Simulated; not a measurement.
# KAg2PS4, a composed functional: a self-consistent calculation at fixed positions

Program: an electronic-structure code (development build), plane waves with its own PAW datasets. The cell is strained, with displaced atoms. It was generated, and needn't be a real material.

## Input

Lengths are in Å, energies in eV and positions fractional. Keys for the starting density, mixing and convergence are left out.

```yaml
crystal:
  lattice:
    - [-3.304165, 3.356456, 4.096358]
    - [3.324948, -3.391925, 4.142128]
    - [3.342105, 3.429864, -4.125218]
  atoms:
    - { symbol: K, position: [0.491915, 0.477646, 0.029537] }
    - { symbol: Ag, position: [0.767367, 0.256972, 0.505156] }
    - { symbol: Ag, position: [0.207301, 0.727561, 0.442169] }
    - { symbol: P, position: [4.3e-05, 0.00989, 0.005106] }
    - { symbol: S, position: [0.346484, 0.336057, 0.359547] }
    - { symbol: S, position: [0.690948, 0.016966, 0.993493] }
    - { symbol: S, position: [0.965383, 0.004229, 0.667966] }
    - { symbol: S, position: [0.052823, 0.671008, 0.996643] }
kpoints:
  mp_grid: { grid: [4, 4, 4], shift: [0.0, 0.0, 0.0] }
magnetization:
  spin_polarized: false
scf:
  occupations: { method: tetrahedron }
  lower_state_search: "off"
hamiltonian:
  pseudopotentials: { kind: paw }
  xc: { exchange: { rpw86: 0.64, slater: 0.36 }, correlation: pbe }
basis:
  ecutwfc: 420
```

## Result

- Free energy: -20957.8439 eV per cell, -2619.7305 eV per atom (its zero depends on the PAW datasets)
- Valence electrons: 76
- k-points at the start of the run: 36
- Spin: not polarised

Electrons near each atom are the smooth valence density's integral over a sphere (radii in Å: K 1.40, Ag 1.40, P 1.39, S 1.32). The spheres may overlap, only waves up to 11 Å⁻¹ are summed, and the values aren't ionic charges.

| Atom | Electrons |
|---|---|
| K 1 | 7.85 |
| Ag 2 | 18.01 |
| Ag 3 | 17.96 |
| P 4 | 5.54 |
| S 5 | 5.37 |
| S 6 | 5.57 |
| S 7 | 5.49 |
| S 8 | 5.40 |

Long-wave Fourier components of the smooth valence density, as the integral over the cell of the density times exp(-iG·r), in electrons:

| h k l | d, Å | Re | Im |
|---|---|---|---|
| 0 1 -1 | 5.260 | -2.15 | -1.82 |
| 1 0 0 | 5.216 | 6.95 | 0.11 |
| 0 1 0 | 5.195 | -2.08 | -1.86 |
| 1 0 -1 | 5.169 | 2.83 | -2.83 |
| 0 0 1 | 4.783 | -17.1 | -5.82 |
| 1 -1 0 | 4.729 | -18.3 | 0.30 |
| 1 1 -1 | 4.119 | -25.7 | 3.82 |
| 1 -1 1 | 3.393 | 25.0 | 4.26 |
| 1 -1 -1 | 3.333 | 28.0 | -2.60 |
| 1 1 -2 | 3.125 | 31.3 | 5.82 |
| 0 2 -1 | 3.121 | 30.8 | -7.61 |
| 1 1 0 | 3.117 | 31.9 | 12.7 |
| 2 0 -1 | 3.091 | 30.3 | -7.18 |
| 0 1 -2 | 2.855 | 2.65 | 1.06 |

This state isn't known to be the ground state.
